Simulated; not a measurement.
# H2Cd2Br2Se4, a composed functional: a self-consistent calculation at fixed positions

Program: an electronic-structure code (development build), plane waves with its own PAW datasets. The cell is a known structure type with other elements put in, then strained and with its atoms displaced. It was generated, and needn't be a real material.

## Input

Lengths are in Å, energies in eV and positions fractional. Keys for the starting density, mixing and convergence are left out.

```yaml
crystal:
  lattice:
    - [0.002042, 3.648448, -0.012301]
    - [6.078821, -1.820864, 0.010988]
    - [0.168669, 0.030322, -9.166461]
  atoms:
    - { symbol: H, position: [0.254741, 0.579705, 0.337529] }
    - { symbol: H, position: [0.71003, 0.465325, 0.698132] }
    - { symbol: Cd, position: [0.945198, 0.010345, 0.96519] }
    - { symbol: Cd, position: [0.950464, 0.991175, 0.495956] }
    - { symbol: Br, position: [0.421483, 0.737943, 0.942628] }
    - { symbol: Br, position: [0.642606, 0.309596, 0.083796] }
    - { symbol: Se, position: [0.362, 0.680619, 0.535318] }
    - { symbol: Se, position: [0.766947, 0.293137, 0.470244] }
    - { symbol: Se, position: [0.932039, 0.805022, 0.254345] }
    - { symbol: Se, position: [0.058496, 0.154599, 0.74719] }
kpoints:
  mp_grid: { grid: [5, 3, 2], shift: [0.5, 0.0, 0.0] }
magnetization:
  spin_polarized: false
scf:
  occupations: { method: fermi_dirac }
  lower_state_search: "off"
hamiltonian:
  pseudopotentials: { kind: paw }
  xc: { exchange: b88, correlation: pbe }
basis:
  ecutwfc: 420
```

## Result

- Free energy: -44081.7782 eV per cell, -4408.1778 eV per atom (its zero depends on the PAW datasets)
- Energy extrapolated to zero smearing: -44081.6427 eV per cell
- Valence electrons: 120
- k-points at the start of the run: 16
- Spin: not polarised

Electrons near each atom are the smooth valence density's integral over a sphere (radii in Å: H 0.66, Cd 1.40, Br 1.40, Se 1.40). The spheres may overlap, only waves up to 11 Å⁻¹ are summed, and the values aren't ionic charges.

| Atom | Electrons |
|---|---|
| H 1 | 0.47 |
| H 2 | 0.41 |
| Cd 3 | 19.28 |
| Cd 4 | 19.24 |
| Br 5 | 6.32 |
| Br 6 | 6.02 |
| Se 7 | 14.89 |
| Se 8 | 15.04 |
| Se 9 | 14.81 |
| Se 10 | 15.19 |

Long-wave Fourier components of the smooth valence density, as its integral over the cell times exp(-iG·r), in electrons:

| h k l | d, Å | Re | Im |
|---|---|---|---|
| 0 0 1 | 9.166 | -20.2 | 3.28 |
| 0 1 0 | 6.079 | 34.5 | 1.18 |
| 0 1 1 | 5.108 | 22.8 | 5.61 |
| 0 1 -1 | 5.026 | -8.42 | -7.22 |
| 0 0 2 | 4.583 | 34.1 | 6.43 |
| 0 1 2 | 3.691 | 12.1 | 7.79 |
| 0 1 -2 | 3.629 | 7.47 | -10.3 |
| 1 0 0 | 3.495 | 37.5 | 14.0 |
| 1 -1 0 | 3.494 | 25.5 | 16.7 |
| 1 0 1 | 3.279 | 13.3 | -0.66 |
| 1 -1 1 | 3.266 | -8.17 | -0.36 |
| 1 -1 -1 | 3.263 | 31.5 | -11.5 |
| 1 0 -1 | 3.254 | -12.1 | -2.34 |
| 0 0 3 | 3.055 | -16.8 | 7.43 |

This state isn't known to be the ground state.
